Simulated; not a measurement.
# O4W2K2, a composed functional: a self-consistent calculation at fixed positions

Program: an electronic-structure code (development build), plane waves with its own PAW datasets. The cell is a known structure type with other elements put in, at an estimated volume. It was generated, and needn't be a real material.

## Input

Lengths are in Å, energies in eV and positions fractional. Keys for the starting density, mixing and convergence are left out.

```yaml
crystal:
  lattice:
    - [3.68736918, 3.72129344, 0.0]
    - [3.68736918, -3.72129344, 0.0]
    - [3.21983701, 0.0, -4.61552488]
  atoms:
    - { symbol: O, position: [0.538, 0.906, 0.726] }
    - { symbol: O, position: [0.094, 0.462, 0.774] }
    - { symbol: O, position: [0.462, 0.094, 0.274] }
    - { symbol: O, position: [0.906, 0.538, 0.226] }
    - { symbol: W, position: [0.1447, 0.8553, 0.75] }
    - { symbol: W, position: [0.8553, 0.1447, 0.25] }
    - { symbol: K, position: [0.6166, 0.3834, 0.75] }
    - { symbol: K, position: [0.3834, 0.6166, 0.25] }
kpoints:
  mp_grid: { grid: [2, 2, 3], shift: [0, 0, 0] }
magnetization:
  spin_polarized: false
scf:
  occupations: { method: gaussian, width: 0.1249 }
hamiltonian:
  pseudopotentials: { kind: paw }
  xc: { preset: r2scan0, exx: 0.318 }
basis:
  ecutwfc: 500
```

## Result

The hybrid ran on the mesh above. Its free energy and density were then corrected to a 4×4×4 mesh, by adding the change that an r2SCAN run showed between the two meshes.

- Free energy: -26135.9589 eV per cell, -3266.9949 eV per atom (its zero depends on the PAW datasets)
- Valence electrons: 70
- k-points at the start of the run: 6
- Spin: not polarised

Electrons near each atom are the smooth valence density's integral over a sphere (radii in Å: O 0.95, W 1.40, K 1.40). The spheres may overlap, only waves up to 11 Å⁻¹ are summed, and the values aren't ionic charges.

| Atom | Electrons |
|---|---|
| O 1 | 5.69 |
| O 2 | 5.69 |
| O 3 | 5.69 |
| O 4 | 5.69 |
| W 5 | 12.14 |
| W 6 | 12.14 |
| K 7 | 7.99 |
| K 8 | 7.99 |

Long-wave Fourier components of the smooth valence density, as its integral over the cell times exp(-iG·r), in electrons:

| h k l | d, Å | Re | Im |
|---|---|---|---|
| 0 1 0 | 4.694 | 1.03 | 0.00 |
| 1 0 0 | 4.694 | 1.03 | 0.00 |
| 0 1 1 | 4.413 | -12.9 | 0.00 |
| 1 0 1 | 4.413 | 12.9 | 0.00 |
| 1 -1 0 | 3.721 | -16.7 | 0.00 |
| 1 1 0 | 3.024 | 8.00 | 0.00 |
| 1 -1 1 | 2.897 | 10.1 | 0.00 |
| 1 -1 -1 | 2.897 | -10.1 | 0.00 |
| 1 1 2 | 2.740 | -8.51 | 0.00 |
| 0 1 -1 | 2.739 | 4.49 | 0.00 |
| 1 0 -1 | 2.739 | -4.49 | 0.00 |
| 0 2 1 | 2.612 | -31.1 | 0.00 |
| 2 0 1 | 2.612 | 31.1 | 0.00 |
| 0 1 2 | 2.572 | 2.61 | 0.00 |

This state isn't known to be the ground state.
